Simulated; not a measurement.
# Sr2Cd4, r2SCAN: a self-consistent calculation at fixed positions

Program: an electronic-structure code (development build), plane waves with its own PAW datasets. The cell is a known structure type with other elements put in, then strained and with its atoms displaced. It was generated, and needn't be a real material.

## Input

Lengths are in Å, energies in eV and positions fractional. Keys for the starting density, mixing and convergence are left out.

```yaml
crystal:
  lattice:
    - [-2.667476, 4.336388, 4.348572]
    - [5.324521, -0.004195, -0.002194]
    - [2.660634, 4.341182, -4.357532]
  atoms:
    - { symbol: Sr, position: [0.297692, 0.092074, 0.1815] }
    - { symbol: Sr, position: [0.698335, 0.980041, 0.816346] }
    - { symbol: Cd, position: [0.249654, 0.335731, 0.601171] }
    - { symbol: Cd, position: [0.901325, 0.399115, 0.210354] }
    - { symbol: Cd, position: [0.715233, 0.674326, 0.402067] }
    - { symbol: Cd, position: [0.091735, 0.653249, 0.780743] }
kpoints:
  mp_grid: { grid: [3, 4, 3], shift: [0.0, 0.5, 0.0] }
magnetization:
  spin_polarized: false
scf:
  occupations: { method: fermi_dirac, width: 0.048 }
  lower_state_search: "off"
hamiltonian:
  pseudopotentials: { kind: paw }
  xc: r2scan
basis:
  ecutwfc: 500
```

## Result

- Free energy: -40184.8316 eV per cell, -6697.4719 eV per atom (its zero depends on the PAW datasets)
- Energy extrapolated to zero smearing: -40184.8216 eV per cell
- Valence electrons: 100
- k-points at the start of the run: 18
- Spin: not polarised

Electrons near each atom are the smooth valence density's integral over a sphere (radii in Å: Sr 1.40, Cd 1.40). The spheres may overlap, only waves up to 11 Å⁻¹ are summed, and the values aren't ionic charges.

| Atom | Electrons |
|---|---|
| Sr 1 | 7.93 |
| Sr 2 | 7.93 |
| Cd 3 | 18.68 |
| Cd 4 | 18.69 |
| Cd 5 | 18.66 |
| Cd 6 | 18.70 |

Long-wave Fourier components of the smooth valence density, as the integral over the cell of the density times exp(-iG·r), in electrons:

| h k l | d, Å | Re | Im |
|---|---|---|---|
| 0 0 1 | 6.152 | -14.9 | 0.57 |
| 1 0 0 | 6.139 | 21.1 | 0.16 |
| 1 -1 -1 | 4.544 | -18.5 | -1.92 |
| 1 -1 0 | 4.542 | -1.15 | -1.57 |
| 0 1 0 | 4.540 | -26.9 | 1.50 |
| 0 1 1 | 4.535 | 2.95 | 2.38 |
| 1 0 -1 | 4.352 | -18.5 | -1.82 |
| 1 0 1 | 4.339 | 32.9 | 3.14 |
| 1 -1 -2 | 3.143 | 26.6 | 4.07 |
| 0 1 -1 | 3.143 | 18.1 | -4.37 |
| 2 -1 -1 | 3.142 | -22.4 | -6.32 |
| 1 -1 1 | 3.141 | -35.7 | -5.75 |
| 2 -1 0 | 3.138 | -26.2 | -5.58 |
| 0 1 2 | 3.138 | -26.5 | 2.22 |

This state isn't known to be the ground state.
